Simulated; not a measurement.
# NbCrF6, r2SCAN +U: a self-consistent calculation at fixed positions

Program: an electronic-structure code (development build), plane waves with its own PAW datasets. The cell is strained, with displaced atoms. It was generated, and needn't be a real material.

## Input

Lengths are in Å, energies in eV and positions fractional. Keys for the starting density, mixing and convergence are left out.

```yaml
crystal:
  lattice:
    - [-0.059093, 5.543173, 0.180083]
    - [5.439421, -0.059093, 0.16849]
    - [2.561627, 2.604659, -4.223986]
  atoms:
    - { symbol: Nb, position: [0.001125, 0.013828, 0.985001] }
    - { symbol: Cr, position: [0.483635, 0.511144, 0.01042] }
    - { symbol: F, position: [0.214311, 0.23558, 0.00304] }
    - { symbol: F, position: [0.277579, 0.751102, 0.980228] }
    - { symbol: F, position: [0.749212, 0.746749, 0.986344] }
    - { symbol: F, position: [0.748463, 0.238124, 0.002206] }
    - { symbol: F, position: [0.22536, 0.191453, 0.551306] }
    - { symbol: F, position: [0.782314, 0.769777, 0.458938] }
kpoints:
  mp_grid: { grid: [4, 4, 4], shift: [0.0, 0.5, 0.5] }
magnetization:
  spin_polarized: true
scf:
  occupations: { method: fermi_dirac }
hamiltonian:
  pseudopotentials: { kind: paw }
  xc: r2scan
  hubbard:
    projectors: all-electron-ortho-atomic
    sites: [{ species: Cr, l: d, u: 6.98, j: 0.64 }]
basis:
  ecutwfc: 500
```

## Result

- Free energy: -12808.5929 eV per cell, -1601.0741 eV per atom (its zero depends on the PAW datasets)
- Energy extrapolated to zero smearing: -12808.5797 eV per cell
- Valence electrons: 69
- k-points at the start of the run: 32
- Spin: collinear
- Total spin moment of the cell: about 3.0 μB

Electrons near each atom are the smooth valence density's integral over a sphere (radii in Å: Nb 1.40, Cr 1.40, F 0.96). The spheres may overlap, only waves up to 11 Å⁻¹ are summed, and the values aren't ionic charges. The spin moments are the program's own, from other spheres that don't overlap.

| Atom | Electrons | Spin moment, μB |
|---|---|---|
| Nb 1 | 12.38 | -0.36 |
| Cr 2 | 13.74 | 2.84 |
| F 3 | 6.90 | 0.00 |
| F 4 | 6.86 | 0.00 |
| F 5 | 6.85 | 0.01 |
| F 6 | 6.83 | -0.04 |
| F 7 | 6.78 | -0.03 |
| F 8 | 6.73 | -0.01 |

Eigenvalues of the Hubbard occupation matrices (spin up; spin down):

- Cr 2 3d: 0.14 0.97 0.98 0.98 0.99; 0.02 0.03 0.04 0.05 0.12

Long-wave Fourier components of the smooth valence density, as its integral over the cell times exp(-iG·r), in electrons:

| h k l | d, Å | Re | Im |
|---|---|---|---|
| 1 0 0 | 4.823 | 0.55 | -0.94 |
| 0 1 0 | 4.749 | 2.05 | 0.58 |
| 1 0 1 | 4.549 | -0.32 | 0.39 |
| 0 1 1 | 4.496 | -2.05 | 1.62 |
| 0 0 1 | 4.385 | 32.8 | 1.62 |
| 1 -1 0 | 3.924 | 30.9 | 2.85 |
| 1 1 1 | 3.830 | 31.2 | -1.94 |
| 1 1 0 | 3.019 | 6.21 | -3.72 |
| 1 -1 -1 | 2.927 | 4.90 | 5.44 |
| 1 -1 1 | 2.922 | 5.32 | 5.60 |
| 2 0 1 | 2.767 | 4.94 | -0.65 |
| 1 1 2 | 2.767 | 4.73 | -2.49 |
| 0 2 1 | 2.716 | 3.96 | -2.99 |
| 1 0 -1 | 2.657 | -7.32 | -1.72 |

This state isn't known to be the ground state.
